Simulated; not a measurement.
# ZnIn2Te4, PBE with spin-orbit coupling: a self-consistent calculation at fixed positions

Program: an electronic-structure code (development build), plane waves with its own PAW datasets. The cell is a known structure type with other elements put in, at an estimated volume. It was generated, and needn't be a real material.

## Input

Lengths are in Å, energies in eV and positions fractional. Keys for the starting density, mixing and convergence are left out.

```yaml
crystal:
  lattice:
    - [0.0, 6.058837, 0.0]
    - [6.058837, 0.0, 0.0]
    - [3.029418, 3.029418, -6.054443]
  atoms:
    - { symbol: Zn, position: [0.0, 0.0, 0.0] }
    - { symbol: In, position: [0.5, 0.5, 0.0] }
    - { symbol: In, position: [0.75, 0.25, 0.5] }
    - { symbol: Te, position: [0.37, 0.39, 0.74] }
    - { symbol: Te, position: [0.61, 0.11, 0.26] }
    - { symbol: Te, position: [0.89, 0.87, 0.74] }
    - { symbol: Te, position: [0.13, 0.63, 0.26] }
kpoints:
  mp_grid: { grid: [4, 4, 3], shift: [0.0, 0.0, 0.5] }
magnetization:
  noncollinear: true
  spin_orbit: true
scf:
  occupations: { method: gaussian, width: 0.1511 }
hamiltonian:
  pseudopotentials: { kind: paw_fr }
  xc: pbe
basis:
  ecutwfc: 420
```

## Result

- Free energy: -42450.9996 eV per cell, -6064.4285 eV per atom (its zero depends on the PAW datasets)
- Energy extrapolated to zero smearing: -42450.9996 eV per cell
- Valence electrons: 102
- k-points at the start of the run: 26
- Spin: spinor wavefunctions, with every site's spin moment under 0.01 μB

Electrons near each atom are the smooth valence density's integral over a sphere (radii in Å: Zn 1.40, In 1.40, Te 1.40). The spheres may overlap, only waves up to 11 Å⁻¹ are summed, and the values aren't ionic charges.

| Atom | Electrons |
|---|---|
| Zn 1 | 11.21 |
| In 2 | 11.67 |
| In 3 | 11.68 |
| Te 4 | 14.25 |
| Te 5 | 14.25 |
| Te 6 | 14.25 |
| Te 7 | 14.25 |

Long-wave Fourier components of the smooth valence density, as its integral over the cell times exp(-iG·r), in electrons:

| h k l | d, Å | Re | Im |
|---|---|---|---|
| 0 0 1 | 6.054 | 7.29 | 0.00 |
| 0 1 1 | 5.418 | -0.12 | 8.14 |
| 1 0 1 | 5.418 | -0.12 | -8.14 |
| 0 1 0 | 5.418 | -0.12 | -8.14 |
| 1 0 0 | 5.418 | -0.12 | 8.14 |
| 1 1 1 | 4.284 | 9.51 | 0.00 |
| 1 -1 0 | 4.284 | 9.51 | 0.00 |
| 1 1 0 | 3.497 | 26.1 | 42.3 |
| 1 1 2 | 3.497 | 26.1 | -42.3 |
| 1 -1 1 | 3.497 | 26.1 | 42.3 |
| 1 -1 -1 | 3.497 | 26.1 | -42.3 |
| 0 1 2 | 3.359 | 0.69 | -9.76 |
| 0 1 -1 | 3.359 | 0.69 | 9.76 |
| 1 0 2 | 3.359 | 0.69 | 9.76 |

This state isn't known to be the ground state.
